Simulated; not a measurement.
# Rb2Co2Cl6, PBE: a self-consistent calculation at fixed positions

Program: an electronic-structure code (development build), plane waves with its own PAW datasets. The cell is a known structure type with other elements put in, then strained and with its atoms displaced. It was generated, and needn't be a real material.

## Input

Lengths are in Å, energies in eV and positions fractional. Keys for the starting density, mixing and convergence are left out.

```yaml
crystal:
  lattice:
    - [7.322141, -0.015337, -0.019927]
    - [-3.674353, 6.422233, 0.025769]
    - [-0.016688, 0.015284, 6.145706]
  atoms:
    - { symbol: Rb, position: [0.3044, 0.636523, 0.774367] }
    - { symbol: Rb, position: [0.651092, 0.343162, 0.235812] }
    - { symbol: Co, position: [0.017264, 0.99835, 0.007827] }
    - { symbol: Co, position: [0.015282, 0.986611, 0.49785] }
    - { symbol: Cl, position: [0.144379, 0.833111, 0.238906] }
    - { symbol: Cl, position: [0.310694, 0.166916, 0.739628] }
    - { symbol: Cl, position: [0.145921, 0.308196, 0.264613] }
    - { symbol: Cl, position: [0.829796, 0.158037, 0.728116] }
    - { symbol: Cl, position: [0.700472, 0.850954, 0.271007] }
    - { symbol: Cl, position: [0.833199, 0.670267, 0.768392] }
kpoints:
  mp_grid: { grid: [3, 3, 3], shift: [0.0, 0.0, 0.5] }
magnetization:
  spin_polarized: false
scf:
  occupations: { method: fermi_dirac }
  lower_state_search: "off"
hamiltonian:
  pseudopotentials: { kind: paw }
  xc: pbe
basis:
  ecutwfc: 420
```

## Result

- Free energy: -23273.3183 eV per cell, -2327.3318 eV per atom (its zero depends on the PAW datasets)
- Energy extrapolated to zero smearing: -23273.1104 eV per cell
- Valence electrons: 94
- k-points at the start of the run: 14
- Spin: not polarised

Electrons near each atom are the smooth valence density's integral over a sphere (radii in Å: Rb 1.40, Co 1.39, Cl 1.28). The spheres may overlap, only waves up to 11 Å⁻¹ are summed, and the values aren't ionic charges.

| Atom | Electrons |
|---|---|
| Rb 1 | 7.43 |
| Rb 2 | 7.43 |
| Co 3 | 16.10 |
| Co 4 | 16.17 |
| Cl 5 | 6.21 |
| Cl 6 | 6.19 |
| Cl 7 | 6.17 |
| Cl 8 | 6.13 |
| Cl 9 | 6.17 |
| Cl 10 | 6.15 |

Long-wave Fourier components of the smooth valence density, as the integral over the cell of the density times exp(-iG·r), in electrons:

| h k l | d, Å | Re | Im |
|---|---|---|---|
| 0 1 0 | 6.415 | 30.4 | 0.33 |
| 1 -1 0 | 6.370 | 33.3 | -5.18 |
| 1 0 0 | 6.348 | 33.8 | -2.88 |
| 0 0 1 | 6.146 | 0.25 | -0.98 |
| 0 1 1 | 4.449 | -3.17 | -1.54 |
| 1 -1 -1 | 4.439 | 2.34 | 1.09 |
| 0 1 -1 | 4.427 | -0.34 | 3.14 |
| 1 0 -1 | 4.420 | -3.30 | 0.04 |
| 1 0 1 | 4.410 | 2.48 | -1.95 |
| 1 -1 1 | 4.407 | -4.05 | -3.06 |
| 1 -2 0 | 3.699 | 27.9 | -4.18 |
| 1 1 0 | 3.686 | 28.5 | 1.12 |
| 2 -1 0 | 3.661 | 28.0 | -5.14 |
| 0 2 0 | 3.207 | 11.7 | 1.59 |

This state isn't known to be the ground state. Spin polarisation was switched off, and a magnetic state may lie much lower.
